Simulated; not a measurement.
# Li16F15, PBE: a self-consistent calculation at fixed positions

Program: an electronic-structure code (development build), plane waves with its own PAW datasets. The cell is a crystal's, with a point defect. It was generated, and needn't be a real material.

## Input

Lengths are in Å, energies in eV and positions fractional. Keys for the starting density, mixing and convergence are left out.

```yaml
crystal:
  lattice:
    - [-4.07685011, 4.07685011, 4.07685011]
    - [4.07685011, -4.07685011, 4.07685011]
    - [4.07685011, 4.07685011, -4.07685011]
  atoms:
    - { symbol: Li, position: [0.0, 0.0, 0.0] }
    - { symbol: Li, position: [0.0, 0.25, 0.75] }
    - { symbol: Li, position: [0.0, 0.5, 0.5] }
    - { symbol: Li, position: [0.0, 0.75, 0.25] }
    - { symbol: Li, position: [0.25, 0.0, 0.75] }
    - { symbol: Li, position: [0.25, 0.25, 0.5] }
    - { symbol: Li, position: [0.25, 0.5, 0.25] }
    - { symbol: Li, position: [0.25, 0.75, 0.0] }
    - { symbol: Li, position: [0.5, 0.0, 0.5] }
    - { symbol: Li, position: [0.5, 0.25, 0.25] }
    - { symbol: Li, position: [0.5, 0.5, 0.0] }
    - { symbol: Li, position: [0.5, 0.75, 0.75] }
    - { symbol: Li, position: [0.75, 0.0, 0.25] }
    - { symbol: Li, position: [0.75, 0.25, 0.0] }
    - { symbol: Li, position: [0.75, 0.5, 0.75] }
    - { symbol: Li, position: [0.75, 0.75, 0.5] }
    - { symbol: F, position: [0.5, 0.5, 0.5] }
    - { symbol: F, position: [0.5, 0.75, 0.25] }
    - { symbol: F, position: [0.5, 0.0, 0.0] }
    - { symbol: F, position: [0.5, 0.25, 0.75] }
    - { symbol: F, position: [0.75, 0.5, 0.25] }
    - { symbol: F, position: [0.75, 0.75, 0.0] }
    - { symbol: F, position: [0.75, 0.0, 0.75] }
    - { symbol: F, position: [0.75, 0.25, 0.5] }
    - { symbol: F, position: [0.0, 0.5, 0.0] }
    - { symbol: F, position: [0.0, 0.75, 0.75] }
    - { symbol: F, position: [0.0, 0.0, 0.5] }
    - { symbol: F, position: [0.0, 0.25, 0.25] }
    - { symbol: F, position: [0.25, 0.5, 0.75] }
    - { symbol: F, position: [0.25, 0.75, 0.5] }
    - { symbol: F, position: [0.25, 0.0, 0.25] }
kpoints:
  mp_grid: { grid: [3, 3, 3], shift: [0.0, 0.0, 0.0] }
magnetization:
  spin_polarized: true
  initial_magnetization: 1.0
scf:
  occupations: { method: gaussian, width: 0.0509 }
hamiltonian:
  pseudopotentials: { kind: paw }
  xc: pbe
basis:
  ecutwfc: 420
```

## Result

- Free energy: -15446.1870 eV per cell, -498.2641 eV per atom (its zero depends on the PAW datasets)
- Energy extrapolated to zero smearing: -15446.1870 eV per cell
- Valence electrons: 153
- k-points at the start of the run: 4
- Spin: collinear
- Total spin moment of the cell: about -1.0 μB

Electrons near each atom are the smooth valence density's integral over a sphere (radii in Å: Li 1.40, F 0.96). The spheres may overlap, only waves up to 11 Å⁻¹ are summed, and the values aren't ionic charges. The spin moments are the program's own, from other spheres that don't overlap.

| Atom | Electrons | Spin moment, μB |
|---|---|---|
| Li 1 | 3.31 | -0.02 |
| Li 2 | 3.31 | -0.02 |
| Li 3 | 3.45 | 0.00 |
| Li 4 | 3.45 | 0.00 |
| Li 5 | 3.31 | -0.02 |
| Li 6 | 3.45 | 0.00 |
| Li 7 | 3.31 | -0.02 |
| Li 8 | 3.45 | 0.00 |
| Li 9 | 3.45 | 0.00 |
| Li 10 | 3.31 | -0.02 |
| Li 11 | 3.31 | -0.02 |
| Li 12 | 3.45 | 0.00 |
| Li 13 | 3.45 | 0.00 |
| Li 14 | 3.45 | 0.00 |
| Li 15 | 3.45 | 0.00 |
| Li 16 | 3.45 | 0.00 |
| F 17 | 6.75 | -0.01 |
| F 18 | 6.75 | -0.01 |
| F 19 | 6.75 | -0.01 |
| F 20 | 6.75 | -0.01 |
| F 21 | 6.75 | -0.01 |
| F 22 | 6.75 | 0.00 |
| F 23 | 6.75 | -0.01 |
| F 24 | 6.75 | 0.00 |
| F 25 | 6.75 | -0.01 |
| F 26 | 6.75 | -0.01 |
| F 27 | 6.75 | -0.01 |
| F 28 | 6.75 | -0.01 |
| F 29 | 6.75 | -0.01 |
| F 30 | 6.75 | 0.00 |
| F 31 | 6.75 | -0.01 |

Long-wave Fourier components of the smooth valence density, as its integral over the cell times exp(-iG·r), in electrons:

| h k l | d, Å | Re | Im |
|---|---|---|---|
| 0 0 1 | 5.766 | -6.52 | 0.00 |
| 0 1 0 | 5.766 | 0.00 | 6.52 |
| 0 1 -1 | 5.766 | 0.00 | 6.52 |
| 1 0 0 | 5.766 | 0.00 | 6.52 |
| 1 0 -1 | 5.766 | 0.00 | 6.52 |
| 1 -1 0 | 5.766 | -6.52 | 0.00 |
| 1 1 -1 | 4.077 | 6.09 | 0.00 |
| 1 -1 1 | 4.077 | -6.09 | 0.00 |
| 1 -1 -1 | 4.077 | -6.09 | 0.00 |
| 0 1 1 | 3.329 | 0.00 | 5.69 |
| 0 1 -2 | 3.329 | 0.00 | 5.69 |
| 1 0 1 | 3.329 | 0.00 | 5.69 |
| 1 0 -2 | 3.329 | 0.00 | 5.69 |
| 1 -2 0 | 3.329 | 0.00 | -5.69 |

This state isn't known to be the ground state.
